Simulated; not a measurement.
# S2O8Mn2, r2SCAN: a self-consistent calculation at fixed positions

Program: an electronic-structure code (development build), plane waves with its own PAW datasets. The cell is strained, with displaced atoms. It was generated, and needn't be a real material.

## Input

Lengths are in Å, energies in eV and positions fractional. Keys for the starting density, mixing and convergence are left out.

```yaml
crystal:
  lattice:
    - [2.610896, 4.111558, -0.013774]
    - [2.434974, -3.996398, -0.011872]
    - [0.033344, 0.001619, -6.732169]
  atoms:
    - { symbol: S, position: [0.321573, 0.666037, 0.749778] }
    - { symbol: S, position: [0.615844, 0.355317, 0.238577] }
    - { symbol: O, position: [0.32452, 0.844061, 0.945524] }
    - { symbol: O, position: [0.76213, 0.26671, 0.461977] }
    - { symbol: O, position: [0.76352, 0.262782, 0.08319] }
    - { symbol: O, position: [0.288199, 0.78381, 0.572625] }
    - { symbol: Mn, position: [0.951744, 0.969681, 0.012573] }
    - { symbol: Mn, position: [0.026683, 0.97289, 0.482085] }
    - { symbol: O, position: [0.685162, 0.771623, 0.755759] }
    - { symbol: O, position: [0.280938, 0.207042, 0.245521] }
    - { symbol: O, position: [0.753137, 0.669281, 0.263577] }
    - { symbol: O, position: [0.20846, 0.282925, 0.75366] }
kpoints:
  mp_grid: { grid: [4, 4, 3], shift: [0.5, 0.0, 0.5] }
magnetization:
  spin_polarized: false
scf:
  occupations: { method: gaussian, width: 0.0394 }
  lower_state_search: "off"
hamiltonian:
  pseudopotentials: { kind: paw }
  xc: r2scan
basis:
  ecutwfc: 500
```

## Result

- Free energy: -14155.2447 eV per cell, -1179.6037 eV per atom (its zero depends on the PAW datasets)
- Energy extrapolated to zero smearing: -14155.2355 eV per cell
- Valence electrons: 90
- k-points at the start of the run: 24
- Spin: not polarised

Electrons near each atom are the smooth valence density's integral over a sphere (radii in Å: S 1.32, O 0.95, Mn 1.40). The spheres may overlap, only waves up to 11 Å⁻¹ are summed, and the values aren't ionic charges.

| Atom | Electrons |
|---|---|
| S 1 | 9.26 |
| S 2 | 10.23 |
| O 3 | 5.81 |
| O 4 | 5.61 |
| O 5 | 6.03 |
| O 6 | 6.16 |
| Mn 7 | 14.32 |
| Mn 8 | 14.41 |
| O 9 | 5.81 |
| O 10 | 6.01 |
| O 11 | 6.24 |
| O 12 | 5.75 |

Long-wave Fourier components of the smooth valence density, as its integral over the cell times exp(-iG·r), in electrons:

| h k l | d, Å | Re | Im |
|---|---|---|---|
| 0 0 1 | 6.732 | -0.01 | -2.22 |
| 1 0 0 | 4.369 | 15.1 | 1.53 |
| 0 1 0 | 4.198 | 21.4 | 3.12 |
| 1 -1 0 | 4.051 | 18.3 | -3.66 |
| 1 0 1 | 3.679 | 10.6 | 1.79 |
| 1 0 -1 | 3.650 | -13.7 | 7.19 |
| 0 1 1 | 3.575 | -9.97 | 0.39 |
| 0 1 -1 | 3.549 | 13.8 | -0.84 |
| 1 -1 1 | 3.471 | -13.4 | 0.97 |
| 1 -1 -1 | 3.471 | 15.4 | 8.03 |
| 0 0 2 | 3.366 | 10.6 | -1.17 |
| 1 0 2 | 2.678 | 21.0 | 2.47 |
| 1 0 -2 | 2.655 | 19.3 | 1.86 |
| 0 1 2 | 2.637 | 21.5 | 4.30 |

This state isn't known to be the ground state.
